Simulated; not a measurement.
# NbCrF6, PBE +U: a self-consistent calculation at fixed positions

Program: an electronic-structure code (development build), plane waves with its own PAW datasets. The cell is strained, with displaced atoms. It was generated, and needn't be a real material.

## Input

Lengths are in Å, energies in eV and positions fractional. Keys for the starting density, mixing and convergence are left out.

```yaml
crystal:
  lattice:
    - [-0.059093, 5.543173, 0.180083]
    - [5.439421, -0.059093, 0.16849]
    - [2.561627, 2.604659, -4.223986]
  atoms:
    - { symbol: Nb, position: [0.001125, 0.013828, 0.985001], spin: 1.0 }
    - { symbol: Cr, position: [0.483635, 0.511144, 0.01042], spin: -3.0 }
    - { symbol: F, position: [0.214311, 0.23558, 0.00304] }
    - { symbol: F, position: [0.277579, 0.751102, 0.980228] }
    - { symbol: F, position: [0.749212, 0.746749, 0.986344] }
    - { symbol: F, position: [0.748463, 0.238124, 0.002206] }
    - { symbol: F, position: [0.22536, 0.191453, 0.551306] }
    - { symbol: F, position: [0.782314, 0.769777, 0.458938] }
kpoints:
  mp_grid: { grid: [4, 4, 4], shift: [0.5, 0.5, 0.0] }
magnetization:
  spin_polarized: true
scf:
  occupations: { method: fermi_dirac }
hamiltonian:
  pseudopotentials: { kind: paw }
  xc: pbe
  hubbard:
    projectors: all-electron-ortho-atomic
    sites: [{ species: Cr, l: d, u_eff: 2.95 }]
basis:
  ecutwfc: 420
```

## Result

- Free energy: -12782.6859 eV per cell, -1597.8357 eV per atom (its zero depends on the PAW datasets)
- Energy extrapolated to zero smearing: -12782.6212 eV per cell
- Valence electrons: 69
- k-points at the start of the run: 32
- Spin: collinear
- Total spin moment of the cell: about -3.0 μB

Electrons near each atom are the smooth valence density's integral over a sphere (radii in Å: Nb 1.40, Cr 1.40, F 0.96). The spheres may overlap, only waves up to 11 Å⁻¹ are summed, and the values aren't ionic charges. The spin moments are the program's own, from other spheres that don't overlap.

| Atom | Electrons | Spin moment, μB |
|---|---|---|
| Nb 1 | 12.44 | 0.34 |
| Cr 2 | 13.81 | -2.77 |
| F 3 | 6.88 | 0.01 |
| F 4 | 6.82 | -0.01 |
| F 5 | 6.81 | -0.01 |
| F 6 | 6.79 | 0.03 |
| F 7 | 6.74 | 0.01 |
| F 8 | 6.69 | 0.00 |

Eigenvalues of the Hubbard occupation matrices (spin up; spin down):

- Cr 2 3d: 0.03 0.05 0.06 0.07 0.14; 0.17 0.96 0.98 0.98 0.98

Long-wave Fourier components of the smooth valence density, as its integral over the cell times exp(-iG·r), in electrons:

| h k l | d, Å | Re | Im |
|---|---|---|---|
| 1 0 0 | 4.823 | 0.54 | -0.94 |
| 0 1 0 | 4.749 | 2.02 | 0.57 |
| 1 0 1 | 4.549 | -0.31 | 0.39 |
| 0 1 1 | 4.496 | -2.04 | 1.61 |
| 0 0 1 | 4.385 | 32.8 | 1.61 |
| 1 -1 0 | 3.924 | 30.9 | 2.86 |
| 1 1 1 | 3.830 | 31.2 | -1.93 |
| 1 1 0 | 3.019 | 6.24 | -3.70 |
| 1 -1 -1 | 2.927 | 5.03 | 5.42 |
| 1 -1 1 | 2.922 | 5.44 | 5.59 |
| 2 0 1 | 2.767 | 5.04 | -0.64 |
| 1 1 2 | 2.767 | 4.86 | -2.46 |
| 0 2 1 | 2.716 | 4.01 | -3.00 |
| 1 0 -1 | 2.657 | -7.27 | -1.73 |

This state isn't known to be the ground state.
